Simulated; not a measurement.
# ZrTa3O12K4, r2SCAN: a self-consistent calculation at fixed positions

Program: an electronic-structure code (development build), plane waves with its own PAW datasets. The cell is a crystal's, with a point defect. It was generated, and needn't be a real material.

## Input

Lengths are in Å, energies in eV and positions fractional. Keys for the starting density, mixing and convergence are left out.

```yaml
crystal:
  lattice:
    - [3.97305145, 3.97305145, 0.0]
    - [-3.97305145, 3.97305145, 0.0]
    - [0.0, 0.0, 7.9461029]
  atoms:
    - { symbol: Zr, position: [0.0, 0.0, 0.0] }
    - { symbol: Ta, position: [0.0, 0.0, 0.5] }
    - { symbol: Ta, position: [0.5, 0.5, 0.0] }
    - { symbol: Ta, position: [0.5, 0.5, 0.5] }
    - { symbol: O, position: [0.25, 0.75, 0.0], spin: 0.1667 }
    - { symbol: O, position: [0.25, 0.75, 0.5] }
    - { symbol: O, position: [0.75, 0.25, 0.0], spin: 0.1667 }
    - { symbol: O, position: [0.75, 0.25, 0.5] }
    - { symbol: O, position: [0.25, 0.25, 0.0], spin: 0.1667 }
    - { symbol: O, position: [0.25, 0.25, 0.5] }
    - { symbol: O, position: [0.75, 0.75, 0.0], spin: 0.1667 }
    - { symbol: O, position: [0.75, 0.75, 0.5] }
    - { symbol: O, position: [0.0, 0.0, 0.25], spin: 0.1667 }
    - { symbol: O, position: [0.0, 0.0, 0.75], spin: 0.1667 }
    - { symbol: O, position: [0.5, 0.5, 0.25] }
    - { symbol: O, position: [0.5, 0.5, 0.75] }
    - { symbol: K, position: [0.5, 0.0, 0.25] }
    - { symbol: K, position: [0.5, 0.0, 0.75] }
    - { symbol: K, position: [0.0, 0.5, 0.25] }
    - { symbol: K, position: [0.0, 0.5, 0.75] }
kpoints:
  mp_grid: { grid: [3, 3, 3], shift: [0.5, 0.5, 0.0] }
magnetization:
  spin_polarized: true
scf:
  occupations: { method: fermi_dirac }
hamiltonian:
  pseudopotentials: { kind: paw }
  xc: r2scan
basis:
  ecutwfc: 500
```

## Result

- Free energy: -47046.1703 eV per cell, -2352.3085 eV per atom (its zero depends on the PAW datasets)
- Energy extrapolated to zero smearing: -47046.0818 eV per cell
- Valence electrons: 159
- k-points at the start of the run: 6
- Spin: collinear
- Total spin moment of the cell: about 0.5 μB

Electrons near each atom are the smooth valence density's integral over a sphere (radii in Å: Zr 1.40, Ta 1.40, O 0.95, K 1.40). The spheres may overlap, only waves up to 11 Å⁻¹ are summed, and the values aren't ionic charges. The spin moments are the program's own, from other spheres that don't overlap.

| Atom | Electrons | Spin moment, μB |
|---|---|---|
| Zr 1 | 11.04 | -0.01 |
| Ta 2 | 11.83 | 0.00 |
| Ta 3 | 11.85 | -0.01 |
| Ta 4 | 11.82 | 0.00 |
| O 5 | 5.80 | 0.10 |
| O 6 | 5.82 | 0.01 |
| O 7 | 5.80 | 0.10 |
| O 8 | 5.82 | 0.01 |
| O 9 | 5.80 | 0.10 |
| O 10 | 5.82 | 0.01 |
| O 11 | 5.80 | 0.10 |
| O 12 | 5.82 | 0.01 |
| O 13 | 5.81 | 0.02 |
| O 14 | 5.81 | 0.02 |
| O 15 | 5.81 | 0.01 |
| O 16 | 5.81 | 0.01 |
| K 17 | 7.94 | 0.00 |
| K 18 | 7.94 | 0.00 |
| K 19 | 7.94 | 0.00 |
| K 20 | 7.94 | 0.00 |

Long-wave Fourier components of the smooth valence density, as its integral over the cell times exp(-iG·r), in electrons:

| h k l | d, Å | Re | Im |
|---|---|---|---|
| 0 0 1 | 7.946 | -0.84 | 0.00 |
| 0 1 0 | 5.619 | -0.74 | 0.00 |
| 1 0 0 | 5.619 | -0.74 | 0.00 |
| 0 1 1 | 4.588 | -0.73 | 0.00 |
| 0 1 -1 | 4.588 | -0.73 | 0.00 |
| 1 0 1 | 4.588 | -0.73 | 0.00 |
| 1 0 -1 | 4.588 | -0.73 | 0.00 |
| 1 1 0 | 3.973 | 28.1 | 0.00 |
| 0 0 2 | 3.973 | 28.1 | 0.00 |
| 1 -1 0 | 3.973 | 28.1 | 0.00 |
| 1 1 1 | 3.554 | -0.57 | 0.00 |
| 1 1 -1 | 3.554 | -0.57 | 0.00 |
| 1 -1 1 | 3.554 | -0.57 | 0.00 |
| 1 -1 -1 | 3.554 | -0.57 | 0.00 |

This state isn't known to be the ground state.
